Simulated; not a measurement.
# Si2Mo2C2, revPBE0: a self-consistent calculation at fixed positions

Program: an electronic-structure code (development build), plane waves with its own PAW datasets. The cell is a known structure type with other elements put in, then strained and with its atoms displaced. It was generated, and needn't be a real material.

## Input

Lengths are in Å, energies in eV and positions fractional. Keys for the starting density, mixing and convergence are left out.

```yaml
crystal:
  lattice:
    - [3.968988, -0.011785, 0.01721]
    - [-0.011785, 3.841769, 0.034902]
    - [0.022093, 0.044803, 5.194054]
  atoms:
    - { symbol: Si, position: [0.480292, 0.452958, 0.307487] }
    - { symbol: Si, position: [0.48009, 0.503551, 0.693157] }
    - { symbol: Mo, position: [0.99165, 0.509606, 0.028082] }
    - { symbol: Mo, position: [0.503053, 0.999588, 0.044296] }
    - { symbol: C, position: [0.026377, 0.004333, 0.463838] }
    - { symbol: C, position: [0.998934, 0.023305, 0.012738] }
kpoints:
  mp_grid: { grid: [3, 3, 2], shift: [0, 0, 0] }
magnetization:
  spin_polarized: false
scf:
  occupations: { method: methfessel_paxton, width: 0.1175 }
hamiltonian:
  pseudopotentials: { kind: paw }
  xc: revpbe0
basis:
  ecutwfc: 420
```

## Result

The hybrid ran on the mesh above. Its free energy and density were then corrected to a 5×5×4 mesh, by adding the change that a revPBE run showed between the two meshes.

- Free energy: -11692.1449 eV per cell, -1948.6908 eV per atom (its zero depends on the PAW datasets)
- Valence electrons: 44
- k-points at the start of the run: 10
- Spin: not polarised

Electrons near each atom are the smooth valence density's integral over a sphere (radii in Å: Si 1.40, Mo 1.40, C 1.06). The spheres may overlap, only waves up to 11 Å⁻¹ are summed, and the values aren't ionic charges.

| Atom | Electrons |
|---|---|
| Si 1 | 4.30 |
| Si 2 | 3.64 |
| Mo 3 | 13.52 |
| Mo 4 | 13.47 |
| C 5 | 3.03 |
| C 6 | 4.36 |

Long-wave Fourier components of the smooth valence density, as its integral over the cell times exp(-iG·r), in electrons:

| h k l | d, Å | Re | Im |
|---|---|---|---|
| 0 0 1 | 5.193 | 20.2 | -6.08 |
| 1 0 0 | 3.969 | 1.83 | -0.20 |
| 0 1 0 | 3.841 | 1.99 | -0.42 |
| 1 0 1 | 3.167 | 1.26 | 1.26 |
| 1 0 -1 | 3.140 | 1.18 | 0.82 |
| 0 1 1 | 3.115 | 0.49 | -1.17 |
| 0 1 -1 | 3.062 | 1.05 | 1.72 |
| 1 -1 0 | 2.769 | -8.29 | -0.60 |
| 1 1 0 | 2.752 | -8.36 | -0.02 |
| 0 0 2 | 2.597 | 14.6 | -5.31 |
| 1 1 1 | 2.451 | -11.6 | 2.33 |
| 1 -1 -1 | 2.450 | -11.4 | -2.22 |
| 1 -1 1 | 2.436 | -11.9 | 2.14 |
| 1 1 -1 | 2.413 | -11.5 | -2.10 |

This state isn't known to be the ground state.
